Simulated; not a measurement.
# Pd2Pb4, PBE: a self-consistent calculation at fixed positions

Program: an electronic-structure code (development build), plane waves with its own PAW datasets. The cell is strained, with displaced atoms. It was generated, and needn't be a real material.

## Input

Lengths are in Å, energies in eV and positions fractional. Keys for the starting density, mixing and convergence are left out.

```yaml
crystal:
  lattice:
    - [-3.35919, 3.35236, 2.828747]
    - [3.436713, -3.404853, 2.981479]
    - [3.348475, 3.394138, -2.890412]
  atoms:
    - { symbol: Pd, position: [0.22404, 0.304767, 0.001524] }
    - { symbol: Pd, position: [0.685899, 0.707991, 0.926444] }
    - { symbol: Pb, position: [0.693027, 0.194238, 0.874917] }
    - { symbol: Pb, position: [0.228741, 0.425008, 0.545531] }
    - { symbol: Pb, position: [0.325237, 0.780103, 0.150147] }
    - { symbol: Pb, position: [0.817816, 0.643482, 0.45237] }
kpoints:
  mp_grid: { grid: [4, 4, 4], shift: [0.5, 0.0, 0.0] }
magnetization:
  spin_polarized: true
scf:
  occupations: { method: fermi_dirac }
hamiltonian:
  pseudopotentials: { kind: paw }
  xc: pbe
basis:
  ecutwfc: 420
```

## Result

- Free energy: -61568.6053 eV per cell, -10261.4342 eV per atom (its zero depends on the PAW datasets)
- Energy extrapolated to zero smearing: -61568.5594 eV per cell
- Valence electrons: 92
- k-points at the start of the run: 32
- Spin: collinear, with every site's spin moment under 0.01 μB

Electrons near each atom are the smooth valence density's integral over a sphere (radii in Å: Pd 1.40, Pb 1.40). The spheres may overlap, only waves up to 11 Å⁻¹ are summed, and the values aren't ionic charges.

| Atom | Electrons |
|---|---|
| Pd 1 | 17.66 |
| Pd 2 | 17.68 |
| Pb 3 | 12.17 |
| Pb 4 | 12.38 |
| Pb 5 | 12.29 |
| Pb 6 | 12.09 |

Long-wave Fourier components of the smooth valence density, as the integral over the cell of the density times exp(-iG·r), in electrons:

| h k l | d, Å | Re | Im |
|---|---|---|---|
| 1 -1 0 | 4.790 | 15.6 | 12.9 |
| 0 0 1 | 4.777 | 21.9 | 5.33 |
| 0 1 0 | 4.471 | -18.8 | 4.15 |
| 0 1 -1 | 4.441 | -2.11 | -3.76 |
| 1 0 0 | 4.362 | -5.96 | -1.32 |
| 1 0 -1 | 4.355 | 1.33 | 2.04 |
| 1 -1 -1 | 3.392 | 8.65 | 2.89 |
| 1 -1 1 | 3.373 | 2.23 | 14.4 |
| 1 1 -1 | 2.904 | 4.61 | -3.88 |
| 1 -2 0 | 2.725 | -22.6 | -6.68 |
| 1 -2 1 | 2.713 | 16.7 | -1.87 |
| 0 1 1 | 2.702 | 13.1 | -4.60 |
| 0 1 -2 | 2.682 | -13.4 | -3.90 |
| 1 0 1 | 2.672 | -18.8 | -2.01 |

This state isn't known to be the ground state.
